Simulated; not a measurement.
# Lu2Rh4, RPBE: a self-consistent calculation at fixed positions

Program: an electronic-structure code (development build), plane waves with its own PAW datasets. The cell matches entry 1537888 of the Crystallography Open Database, at 1.052 times its volume per atom.

## Input

Lengths are in Å, energies in eV and positions fractional. Keys for the starting density, mixing and convergence are left out.

```yaml
crystal:
  lattice:
    - [0.0, 3.771477, 3.771477]
    - [3.771477, 0.0, 3.771477]
    - [3.771477, 3.771477, 0.0]
  atoms:
    - { symbol: Lu, position: [0.0, 0.0, 0.0] }
    - { symbol: Lu, position: [0.25, 0.25, 0.25] }
    - { symbol: Rh, position: [0.625, 0.625, 0.625] }
    - { symbol: Rh, position: [0.125, 0.625, 0.625] }
    - { symbol: Rh, position: [0.625, 0.625, 0.125] }
    - { symbol: Rh, position: [0.625, 0.125, 0.625] }
kpoints:
  mp_grid: { grid: [4, 4, 4], shift: [0.0, 0.0, 0.0] }
magnetization:
  spin_polarized: false
scf:
  occupations: { method: gaussian, width: 0.2246 }
  lower_state_search: "off"
hamiltonian:
  pseudopotentials: { kind: paw }
  xc: rpbe
basis:
  ecutwfc: 420
```

## Result

- Free energy: -55135.2393 eV per cell, -9189.2066 eV per atom (its zero depends on the PAW datasets)
- Energy extrapolated to zero smearing: -55135.1770 eV per cell
- Valence electrons: 118
- k-points at the start of the run: 8
- Spin: not polarised

Electrons near each atom are the smooth valence density's integral over a sphere (radii in Å: Lu 1.40, Rh 1.40). The spheres may overlap, only waves up to 11 Å⁻¹ are summed, and the values aren't ionic charges.

| Atom | Electrons |
|---|---|
| Lu 1 | 22.87 |
| Lu 2 | 22.87 |
| Rh 3 | 16.37 |
| Rh 4 | 16.37 |
| Rh 5 | 16.37 |
| Rh 6 | 16.37 |

Long-wave Fourier components of the smooth valence density, as the integral over the cell of the density times exp(-iG·r), in electrons:

| h k l | d, Å | Re | Im |
|---|---|---|---|
| 0 0 1 | 4.355 | 1.26 | -1.26 |
| 0 1 0 | 4.355 | 1.26 | -1.26 |
| 1 0 0 | 4.355 | 1.26 | -1.26 |
| 1 1 1 | 4.355 | 1.26 | 1.26 |
| 0 1 -1 | 2.667 | 31.8 | 0.00 |
| 1 0 -1 | 2.667 | 31.8 | 0.00 |
| 1 1 2 | 2.667 | 31.8 | 0.00 |
| 1 -1 0 | 2.667 | 31.8 | 0.00 |
| 1 2 1 | 2.667 | 31.8 | 0.00 |
| 2 1 1 | 2.667 | 31.8 | 0.00 |
| 0 1 2 | 2.274 | 25.5 | 25.5 |
| 0 2 1 | 2.274 | 25.5 | 25.5 |
| 1 0 2 | 2.274 | 25.5 | 25.5 |
| 1 1 -1 | 2.274 | 25.5 | -25.5 |

This state isn't known to be the ground state.
